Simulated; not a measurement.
# Sr3Bi3K2F6Co2, PBE: a self-consistent calculation at fixed positions

Program: an electronic-structure code (development build), plane waves with its own PAW datasets. The cell is a stack of two films. It was generated, and needn't be a real material.

## Input

Lengths are in Å, energies in eV and positions fractional. Keys for the starting density, mixing and convergence are left out.

```yaml
crystal:
  lattice:
    - [4.15773, 0.133423, 0.015826]
    - [0.133423, 4.128403, 0.072054]
    - [0.080891, 0.368287, 21.171246]
  atoms:
    - { symbol: Sr, position: [0.402498, 0.522955, 0.0457] }
    - { symbol: Sr, position: [0.449673, 0.506686, 0.245926] }
    - { symbol: Sr, position: [0.40282, 0.552579, 0.441087] }
    - { symbol: Bi, position: [0.963503, 0.036864, 0.140141] }
    - { symbol: Bi, position: [0.924549, 0.978527, 0.344632] }
    - { symbol: Bi, position: [0.918658, 0.06523, 0.541309] }
    - { symbol: K, position: [0.525978, 0.062746, 0.643532] }
    - { symbol: K, position: [0.529641, 0.091074, 0.837309] }
    - { symbol: F, position: [0.065564, 0.559999, 0.638427] }
    - { symbol: F, position: [0.080538, 0.61584, 0.835035] }
    - { symbol: F, position: [0.556058, 0.5073, 0.739567] }
    - { symbol: F, position: [0.48556, 0.505901, 0.939297] }
    - { symbol: F, position: [0.066762, 0.081341, 0.735014] }
    - { symbol: F, position: [0.068407, 0.009893, 0.934468] }
    - { symbol: Co, position: [0.069311, 0.526754, 0.758172] }
    - { symbol: Co, position: [0.004081, 0.578209, 0.931739] }
kpoints:
  mp_grid: { grid: [4, 5, 1], shift: [0.5, 0.0, 0.5] }
magnetization:
  spin_polarized: false
scf:
  occupations: { method: fermi_dirac }
  lower_state_search: "off"
hamiltonian:
  pseudopotentials: { kind: paw }
  xc: pbe
basis:
  ecutwfc: 420
```

## Result

- Free energy: -66003.7948 eV per cell, -4125.2372 eV per atom (its zero depends on the PAW datasets)
- Energy extrapolated to zero smearing: -66003.5439 eV per cell
- Valence electrons: 169
- k-points at the start of the run: 10
- Spin: not polarised

Electrons near each atom are the smooth valence density's integral over a sphere (radii in Å: Sr 1.40, Bi 1.40, K 1.40, F 0.96, Co 1.39). The spheres may overlap, only waves up to 11 Å⁻¹ are summed, and the values aren't ionic charges.

| Atom | Electrons |
|---|---|
| Sr 1 | 8.07 |
| Sr 2 | 7.99 |
| Sr 3 | 8.02 |
| Bi 4 | 12.89 |
| Bi 5 | 12.89 |
| Bi 6 | 12.79 |
| K 7 | 7.93 |
| K 8 | 7.84 |
| F 9 | 6.62 |
| F 10 | 6.82 |
| F 11 | 6.67 |
| F 12 | 6.71 |
| F 13 | 6.67 |
| F 14 | 6.70 |
| Co 15 | 17.16 |
| Co 16 | 16.72 |

Long-wave Fourier components of the smooth valence density, as its integral over the cell times exp(-iG·r), in electrons:

| h k l | d, Å | Re | Im |
|---|---|---|---|
| 0 0 1 | 21.161 | 13.5 | 33.0 |
| 0 0 2 | 10.581 | -10.2 | 13.2 |
| 0 0 3 | 7.054 | 1.76 | 1.10 |
| 0 0 4 | 5.290 | 1.72 | 10.5 |
| 0 0 5 | 4.232 | -9.67 | 37.2 |
| 1 0 0 | 4.151 | 37.6 | -10.0 |
| 0 1 0 | 4.120 | -14.7 | 4.76 |
| 1 0 1 | 4.078 | 15.6 | 3.63 |
| 0 1 1 | 4.071 | -21.9 | -15.6 |
| 1 0 -1 | 4.069 | -5.73 | -22.7 |
| 0 1 -1 | 4.018 | -19.4 | 30.1 |
| 0 1 2 | 3.885 | -7.87 | -12.3 |
| 1 0 2 | 3.872 | 1.11 | 8.51 |
| 1 0 -2 | 3.857 | -6.49 | -1.62 |

This state isn't known to be the ground state.
